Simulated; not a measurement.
# Zn8Cl4F4, a composed functional: a self-consistent calculation at fixed positions

Program: an electronic-structure code (development build), plane waves with its own PAW datasets. The cell is a known structure type with other elements put in, then strained and with its atoms displaced. It was generated, and needn't be a real material.

## Input

Lengths are in Å, energies in eV and positions fractional. Keys for the starting density, mixing and convergence are left out.

```yaml
crystal:
  lattice:
    - [6.272646, 0.004167, -0.001866]
    - [0.00502, 7.456914, -0.064937]
    - [-0.001806, -0.052168, 6.053725]
  atoms:
    - { symbol: Zn, position: [0.378374, 0.318035, 0.675949] }
    - { symbol: Zn, position: [0.621387, 0.689317, 0.171431] }
    - { symbol: Zn, position: [0.123728, 0.827356, 0.174822] }
    - { symbol: Zn, position: [0.879191, 0.175375, 0.676571] }
    - { symbol: Zn, position: [0.025981, 0.445559, 0.329006] }
    - { symbol: Zn, position: [0.973176, 0.557937, 0.832126] }
    - { symbol: Zn, position: [0.472928, 0.945861, 0.826449] }
    - { symbol: Zn, position: [0.524044, 0.044647, 0.332985] }
    - { symbol: Cl, position: [0.588654, 0.627569, 0.624095] }
    - { symbol: Cl, position: [0.425936, 0.384767, 0.125207] }
    - { symbol: Cl, position: [0.926102, 0.120001, 0.127013] }
    - { symbol: Cl, position: [0.082777, 0.881019, 0.617293] }
    - { symbol: F, position: [0.072797, 0.367016, 0.618618] }
    - { symbol: F, position: [0.920847, 0.626727, 0.122144] }
    - { symbol: F, position: [0.431436, 0.873241, 0.122121] }
    - { symbol: F, position: [0.572439, 0.123912, 0.629919] }
kpoints:
  mp_grid: { grid: [3, 3, 3], shift: [0.0, 0.0, 0.5] }
magnetization:
  spin_polarized: false
scf:
  occupations: { method: fermi_dirac }
  lower_state_search: "off"
hamiltonian:
  pseudopotentials: { kind: paw }
  xc: { exchange: { rpw86: 0.72, b88: 0.28 }, correlation: lyp }
basis:
  ecutwfc: 420
```

## Result

- Free energy: -34372.3758 eV per cell, -2148.2735 eV per atom (its zero depends on the PAW datasets)
- Energy extrapolated to zero smearing: -34372.3165 eV per cell
- Valence electrons: 152
- k-points at the start of the run: 14
- Spin: not polarised

Electrons near each atom are the smooth valence density's integral over a sphere (radii in Å: Zn 1.40, Cl 1.28, F 0.96). The spheres may overlap, only waves up to 11 Å⁻¹ are summed, and the values aren't ionic charges.

| Atom | Electrons |
|---|---|
| Zn 1 | 11.36 |
| Zn 2 | 11.52 |
| Zn 3 | 11.31 |
| Zn 4 | 11.38 |
| Zn 5 | 11.42 |
| Zn 6 | 11.46 |
| Zn 7 | 11.50 |
| Zn 8 | 11.52 |
| Cl 9 | 6.19 |
| Cl 10 | 6.19 |
| Cl 11 | 6.20 |
| Cl 12 | 6.20 |
| F 13 | 6.81 |
| F 14 | 6.81 |
| F 15 | 6.85 |
| F 16 | 6.82 |

Long-wave Fourier components of the smooth valence density, as its integral over the cell times exp(-iG·r), in electrons:

| h k l | d, Å | Re | Im |
|---|---|---|---|
| 0 1 0 | 7.456 | 2.12 | 1.19 |
| 1 0 0 | 6.273 | -0.16 | 0.24 |
| 0 0 1 | 6.053 | 0.02 | 0.13 |
| 1 1 0 | 4.803 | -28.4 | -1.71 |
| 1 -1 0 | 4.797 | -26.2 | 0.69 |
| 0 1 -1 | 4.740 | -23.9 | 25.2 |
| 0 1 1 | 4.660 | 22.5 | 25.3 |
| 1 0 -1 | 4.357 | 0.00 | 0.98 |
| 1 0 1 | 4.354 | -0.52 | 0.05 |
| 1 1 -1 | 3.784 | 6.85 | -8.16 |
| 1 -1 1 | 3.779 | -4.08 | -8.81 |
| 1 1 1 | 3.741 | -6.10 | -8.19 |
| 1 -1 -1 | 3.740 | 4.74 | -8.53 |
| 0 2 0 | 3.728 | 5.92 | 1.30 |

This state isn't known to be the ground state.
